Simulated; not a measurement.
# Ga2LiAl2, PBE: a self-consistent calculation at fixed positions

Program: an electronic-structure code (development build), plane waves with its own PAW datasets. The cell is a known structure type with other elements put in, at an estimated volume. It was generated, and needn't be a real material.

## Input

Lengths are in Å, energies in eV and positions fractional. Keys for the starting density, mixing and convergence are left out.

```yaml
crystal:
  lattice:
    - [0.0, 4.088335, 0.0]
    - [4.088335, 0.0, 0.0]
    - [2.044167, 2.044167, -5.263325]
  atoms:
    - { symbol: Ga, position: [0.38767, 0.38767, 0.22466] }
    - { symbol: Ga, position: [0.61233, 0.61233, 0.77534] }
    - { symbol: Li, position: [0.0, 0.0, 0.0] }
    - { symbol: Al, position: [0.75, 0.25, 0.5] }
    - { symbol: Al, position: [0.25, 0.75, 0.5] }
kpoints:
  mp_grid: { grid: [5, 5, 4], shift: [0.0, 0.0, 0.0] }
magnetization:
  spin_polarized: false
scf:
  occupations: { method: fermi_dirac, width: 0.0262 }
  lower_state_search: "off"
hamiltonian:
  pseudopotentials: { kind: paw }
  xc: pbe
basis:
  ecutwfc: 420
```

## Result

- Free energy: -8845.9791 eV per cell, -1769.1958 eV per atom (its zero depends on the PAW datasets)
- Energy extrapolated to zero smearing: -8845.9775 eV per cell
- Valence electrons: 35
- k-points at the start of the run: 33
- Spin: not polarised

Electrons near each atom are the smooth valence density's integral over a sphere (radii in Å: Ga 1.40, Li 1.40, Al 1.40). The spheres may overlap, only waves up to 11 Å⁻¹ are summed, and the values aren't ionic charges.

| Atom | Electrons |
|---|---|
| Ga 1 | 12.40 |
| Ga 2 | 12.40 |
| Li 3 | 2.52 |
| Al 4 | 2.29 |
| Al 5 | 2.29 |

Long-wave Fourier components of the smooth valence density, as its integral over the cell times exp(-iG·r), in electrons:

| h k l | d, Å | Re | Im |
|---|---|---|---|
| 0 0 1 | 5.263 | 2.42 | 0.00 |
| 0 1 0 | 3.811 | -13.6 | 0.00 |
| 0 1 1 | 3.811 | -13.5 | 0.00 |
| 1 0 0 | 3.811 | -13.6 | 0.00 |
| 1 0 1 | 3.811 | -13.5 | 0.00 |
| 1 -1 0 | 2.891 | 18.7 | 0.00 |
| 1 1 1 | 2.891 | 18.7 | 0.00 |
| 0 1 2 | 2.663 | 10.6 | 0.00 |
| 0 1 -1 | 2.663 | 10.6 | 0.00 |
| 1 0 2 | 2.663 | 10.6 | 0.00 |
| 1 0 -1 | 2.663 | 10.6 | 0.00 |
| 0 0 2 | 2.632 | -13.8 | 0.00 |
| 1 1 0 | 2.534 | 4.52 | 0.00 |
| 1 -1 1 | 2.534 | 4.52 | 0.00 |

This state isn't known to be the ground state.
